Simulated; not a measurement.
# Ag2Se4In2, r2SCAN: a self-consistent calculation at fixed positions

Program: an electronic-structure code (development build), plane waves with its own PAW datasets. The cell is strained, with displaced atoms. It was generated, and needn't be a real material. It carries a charge of +1 e.

## Input

Lengths are in Å, energies in eV and positions fractional. Keys for the starting density, mixing and convergence are left out.

```yaml
crystal:
  lattice:
    - [0.062768, 6.150803, -0.014102]
    - [6.261433, 0.062768, 0.022017]
    - [3.140978, 3.120315, -5.877787]
  atoms:
    - { symbol: Ag, position: [0.002586, 0.008478, 0.996206], spin: 0.125 }
    - { symbol: Ag, position: [0.748022, 0.24154, 0.505571], spin: 0.125 }
    - { symbol: Se, position: [0.374027, 0.384166, 0.759077], spin: 0.125 }
    - { symbol: Se, position: [0.631266, 0.122616, 0.244151], spin: 0.125 }
    - { symbol: Se, position: [0.882893, 0.874833, 0.740136], spin: 0.125 }
    - { symbol: Se, position: [0.140235, 0.637777, 0.245898], spin: 0.125 }
    - { symbol: In, position: [0.50023, 0.507097, 0.986254], spin: 0.125 }
    - { symbol: In, position: [0.253332, 0.74963, 0.510129], spin: 0.125 }
kpoints:
  mp_grid: { grid: [4, 3, 3], shift: [0.5, 0.0, 0.5] }
magnetization:
  spin_polarized: true
scf:
  occupations: { method: fermi_dirac, width: 0.05 }
hamiltonian:
  pseudopotentials: { kind: paw }
  xc: r2scan
basis:
  ecutwfc: 500
total_charge: 1.0
```

## Result

- Free energy: -48354.8122 eV per cell, -6044.3515 eV per atom (its zero depends on the PAW datasets)
- Energy extrapolated to zero smearing: -48354.7866 eV per cell
- Valence electrons: 127
- k-points at the start of the run: 18
- Spin: collinear, with every site's spin moment under 0.01 μB

Electrons near each atom are the smooth valence density's integral over a sphere (radii in Å: Ag 1.40, Se 1.40, In 1.40). The spheres may overlap, only waves up to 11 Å⁻¹ are summed, and the values aren't ionic charges.

| Atom | Electrons |
|---|---|
| Ag 1 | 17.98 |
| Ag 2 | 17.93 |
| Se 3 | 15.06 |
| Se 4 | 14.98 |
| Se 5 | 15.03 |
| Se 6 | 14.96 |
| In 7 | 11.39 |
| In 8 | 11.40 |

Long-wave Fourier components of the smooth valence density, as the integral over the cell of the density times exp(-iG·r), in electrons:

| h k l | d, Å | Re | Im |
|---|---|---|---|
| 0 0 1 | 5.882 | 0.81 | 2.53 |
| 0 1 0 | 5.543 | 7.24 | -4.84 |
| 0 1 1 | 5.510 | 4.28 | 2.30 |
| 1 0 1 | 5.460 | 5.23 | -6.71 |
| 1 0 0 | 5.439 | 5.49 | 4.64 |
| 1 1 1 | 4.432 | -0.08 | -0.56 |
| 1 -1 0 | 4.343 | -0.03 | 2.93 |
| 1 1 0 | 3.543 | 48.5 | 47.1 |
| 1 1 2 | 3.537 | 42.8 | -48.1 |
| 1 -1 1 | 3.508 | 44.4 | 47.8 |
| 1 -1 -1 | 3.480 | 43.0 | -47.2 |
| 0 1 -1 | 3.334 | 3.62 | 5.68 |
| 1 0 2 | 3.313 | 7.21 | 3.65 |
| 0 1 2 | 3.312 | 7.72 | -10.1 |

This state isn't known to be the ground state.
